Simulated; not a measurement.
# Cu2CaS2, a composed functional: a self-consistent calculation at fixed positions

Program: an electronic-structure code (development build), plane waves with its own PAW datasets. The cell is strained, with displaced atoms. It was generated, and needn't be a real material.

## Input

Lengths are in Å, energies in eV and positions fractional. Keys for the starting density, mixing and convergence are left out.

```yaml
crystal:
  lattice:
    - [1.993091, 3.449083, 0.001148]
    - [-1.993732, 3.449453, -0.001884]
    - [0.00502, -0.000703, 6.589009]
  atoms:
    - { symbol: Cu, position: [0.345811, 0.302494, 0.409682], spin: 1.0 }
    - { symbol: Cu, position: [0.739678, 0.682128, 0.629156], spin: 1.0 }
    - { symbol: Ca, position: [0.951143, 0.051682, 0.020244], spin: 0.0 }
    - { symbol: S, position: [0.218252, 0.395815, 0.746534], spin: 0.0 }
    - { symbol: S, position: [0.728544, 0.603774, 0.265063], spin: 0.0 }
kpoints:
  mp_grid: { grid: [3, 3, 2], shift: [0, 0, 0] }
magnetization:
  spin_polarized: true
scf:
  occupations: { method: fermi_dirac }
hamiltonian:
  pseudopotentials: { kind: paw }
  xc: { exchange: pbesol, correlation: pbesol, exx: { coeff: 0.108 } }
basis:
  ecutwfc: 420
```

## Result

The hybrid ran on the mesh above. Its free energy and density were then corrected to a 5×5×3 mesh, by adding the change that a PBEsol run showed between the two meshes.

- Free energy: -16760.9457 eV per cell, -3352.1891 eV per atom (its zero depends on the PAW datasets)
- Valence electrons: 60
- k-points at the start of the run: 10
- Spin: collinear, with every site's spin moment under 0.01 μB

Electrons near each atom are the smooth valence density's integral over a sphere (radii in Å: Cu 1.40, Ca 1.40, S 1.32). The spheres may overlap, only waves up to 11 Å⁻¹ are summed, and the values aren't ionic charges.

| Atom | Electrons |
|---|---|
| Cu 1 | 18.63 |
| Cu 2 | 19.13 |
| Ca 3 | 8.51 |
| S 4 | 5.98 |
| S 5 | 5.46 |

Long-wave Fourier components of the smooth valence density, as its integral over the cell times exp(-iG·r), in electrons:

| h k l | d, Å | Re | Im |
|---|---|---|---|
| 0 0 1 | 6.589 | -19.5 | 2.32 |
| 0 1 0 | 3.452 | -10.7 | -2.60 |
| 1 0 0 | 3.452 | -3.46 | 4.60 |
| 1 1 0 | 3.449 | -20.6 | 4.31 |
| 0 0 2 | 3.295 | 5.32 | -2.46 |
| 0 1 -1 | 3.060 | 27.9 | 3.17 |
| 1 0 1 | 3.059 | 1.50 | 5.72 |
| 1 1 -1 | 3.056 | 14.9 | 0.98 |
| 0 1 1 | 3.056 | -0.39 | -1.91 |
| 1 0 -1 | 3.056 | 24.6 | -2.39 |
| 1 1 1 | 3.056 | 29.2 | -11.3 |
| 0 1 -2 | 2.385 | -17.1 | -7.50 |
| 1 0 2 | 2.385 | 23.6 | -10.9 |
| 1 1 -2 | 2.383 | 18.8 | 1.81 |

This state isn't known to be the ground state.
